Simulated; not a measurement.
# Pd4Pb2Lu4, PBE: a self-consistent calculation at fixed positions

Program: an electronic-structure code (development build), plane waves with its own PAW datasets. The cell is a crystal's, with a point defect. It was generated, and needn't be a real material.

## Input

Lengths are in Å, energies in eV and positions fractional. Keys for the starting density, mixing and convergence are left out.

```yaml
crystal:
  lattice:
    - [7.561491, -0.052875, 0.00384]
    - [-0.052875, 7.728977, -0.101417]
    - [0.001777, -0.04693, 3.615265]
  atoms:
    - { symbol: Pd, position: [0.369211, 0.869825, 0.999465] }
    - { symbol: Pd, position: [0.129039, 0.374305, 0.985548] }
    - { symbol: Pd, position: [0.631067, 0.128734, 0.012501] }
    - { symbol: Pb, position: [0.869714, 0.629127, 0.998847] }
    - { symbol: Lu, position: [0.164792, 0.676185, 0.512146] }
    - { symbol: Lu, position: [0.335021, 0.166717, 0.498584] }
    - { symbol: Lu, position: [0.824682, 0.336208, 0.509541] }
    - { symbol: Lu, position: [0.662085, 0.830879, 0.504895] }
    - { symbol: Pd, position: [0.001338, 0.003646, 0.005779] }
    - { symbol: Pb, position: [0.501788, 0.505652, 0.00563] }
kpoints:
  mp_grid: { grid: [3, 3, 5], shift: [0.5, 0.0, 0.0] }
magnetization:
  spin_polarized: false
scf:
  occupations: { method: fermi_dirac }
  lower_state_search: "off"
hamiltonian:
  pseudopotentials: { kind: paw }
  xc: pbe
basis:
  ecutwfc: 420
```

## Result

- Free energy: -110639.4329 eV per cell, -11063.9433 eV per atom (its zero depends on the PAW datasets)
- Energy extrapolated to zero smearing: -110639.3434 eV per cell
- Valence electrons: 200
- k-points at the start of the run: 23
- Spin: not polarised

Electrons near each atom are the smooth valence density's integral over a sphere (radii in Å: Pd 1.40, Pb 1.40, Lu 1.40). The spheres may overlap, only waves up to 11 Å⁻¹ are summed, and the values aren't ionic charges.

| Atom | Electrons |
|---|---|
| Pd 1 | 17.43 |
| Pd 2 | 17.39 |
| Pd 3 | 17.40 |
| Pb 4 | 12.51 |
| Lu 5 | 22.96 |
| Lu 6 | 22.86 |
| Lu 7 | 22.96 |
| Lu 8 | 22.96 |
| Pd 9 | 17.07 |
| Pb 10 | 12.16 |

Long-wave Fourier components of the smooth valence density, as its integral over the cell times exp(-iG·r), in electrons:

| h k l | d, Å | Re | Im |
|---|---|---|---|
| 0 1 0 | 7.726 | 7.45 | -1.61 |
| 1 0 0 | 7.561 | -0.07 | -2.46 |
| 1 -1 0 | 5.442 | -25.3 | 1.95 |
| 1 1 0 | 5.367 | -18.1 | -1.65 |
| 0 2 0 | 3.863 | -19.8 | 4.39 |
| 2 0 0 | 3.780 | -19.1 | -6.52 |
| 0 0 1 | 3.614 | -4.70 | 2.48 |
| 1 -2 0 | 3.460 | 25.2 | -1.37 |
| 1 2 0 | 3.421 | -14.8 | 4.12 |
| 2 -1 0 | 3.414 | -16.7 | 0.72 |
| 2 1 0 | 3.377 | 26.6 | 4.60 |
| 0 1 -1 | 3.307 | 7.50 | -0.93 |
| 1 0 1 | 3.262 | 3.94 | -1.23 |
| 1 0 -1 | 3.260 | 1.65 | -5.78 |

This state isn't known to be the ground state.
